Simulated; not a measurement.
# Ni2F6, PBE +U: a self-consistent calculation at fixed positions

Program: an electronic-structure code (development build), plane waves with its own PAW datasets. The cell is a known structure type with other elements put in, at an estimated volume. It was generated, and needn't be a real material.

## Input

Lengths are in Å, energies in eV and positions fractional. Keys for the starting density, mixing and convergence are left out.

```yaml
crystal:
  lattice:
    - [3.67988894, 0.0, 0.0]
    - [0.0, 3.67988894, 0.0]
    - [0.0, 0.0, 7.35977788]
  atoms:
    - { symbol: Ni, position: [0.0, 0.0, 0.0], spin: 3.0 }
    - { symbol: Ni, position: [0.0, 0.0, 0.5], spin: 3.0 }
    - { symbol: F, position: [0.5, 0.0, 0.0] }
    - { symbol: F, position: [0.5, 0.0, 0.5] }
    - { symbol: F, position: [0.0, 0.5, 0.0] }
    - { symbol: F, position: [0.0, 0.5, 0.5] }
    - { symbol: F, position: [0.0, 0.0, 0.25] }
    - { symbol: F, position: [0.0, 0.0, 0.75] }
kpoints:
  mp_grid: { grid: [5, 5, 3], shift: [0.0, 0.0, 0.5] }
magnetization:
  spin_polarized: true
scf:
  occupations: { method: fermi_dirac, width: 0.0409 }
hamiltonian:
  pseudopotentials: { kind: paw }
  xc: pbe
  hubbard:
    projectors: all-electron-ortho-atomic
    sites: [{ species: Ni, l: d, u_eff: 4.35 }]
basis:
  ecutwfc: 420
```

## Result

- Free energy: -16521.5258 eV per cell, -2065.1907 eV per atom (its zero depends on the PAW datasets)
- Energy extrapolated to zero smearing: -16521.5191 eV per cell
- Valence electrons: 78
- k-points at the start of the run: 12
- Spin: collinear
- Total spin moment of the cell: about 2.0 μB

Electrons near each atom are the smooth valence density's integral over a sphere (radii in Å: Ni 1.38, F 0.96). The spheres may overlap, only waves up to 11 Å⁻¹ are summed, and the values aren't ionic charges. The spin moments are the program's own, from other spheres that don't overlap.

| Atom | Electrons | Spin moment, μB |
|---|---|---|
| Ni 1 | 18.85 | 1.14 |
| Ni 2 | 18.85 | 1.14 |
| F 3 | 6.74 | -0.07 |
| F 4 | 6.74 | -0.07 |
| F 5 | 6.74 | -0.07 |
| F 6 | 6.74 | -0.07 |
| F 7 | 6.73 | -0.08 |
| F 8 | 6.73 | -0.08 |

Long-wave Fourier components of the smooth valence density, as the integral over the cell of the density times exp(-iG·r), in electrons:

| h k l | d, Å | Re | Im |
|---|---|---|---|
| 0 0 2 | 3.680 | 40.5 | 0.00 |
| 0 1 0 | 3.680 | 40.5 | 0.00 |
| 1 0 0 | 3.680 | 40.5 | 0.00 |
| 0 1 2 | 2.602 | 14.7 | 0.00 |
| 0 1 -2 | 2.602 | 14.7 | 0.00 |
| 1 0 2 | 2.602 | 14.7 | 0.00 |
| 1 0 -2 | 2.602 | 14.7 | 0.00 |
| 1 1 0 | 2.602 | 14.7 | 0.00 |
| 1 -1 0 | 2.602 | 14.7 | 0.00 |
| 1 1 2 | 2.125 | -3.51 | 0.00 |
| 1 1 -2 | 2.125 | -3.51 | 0.00 |
| 1 -1 2 | 2.125 | -3.51 | 0.00 |
| 1 -1 -2 | 2.125 | -3.51 | 0.00 |
| 0 0 4 | 1.840 | 41.0 | 0.00 |

This state isn't known to be the ground state.
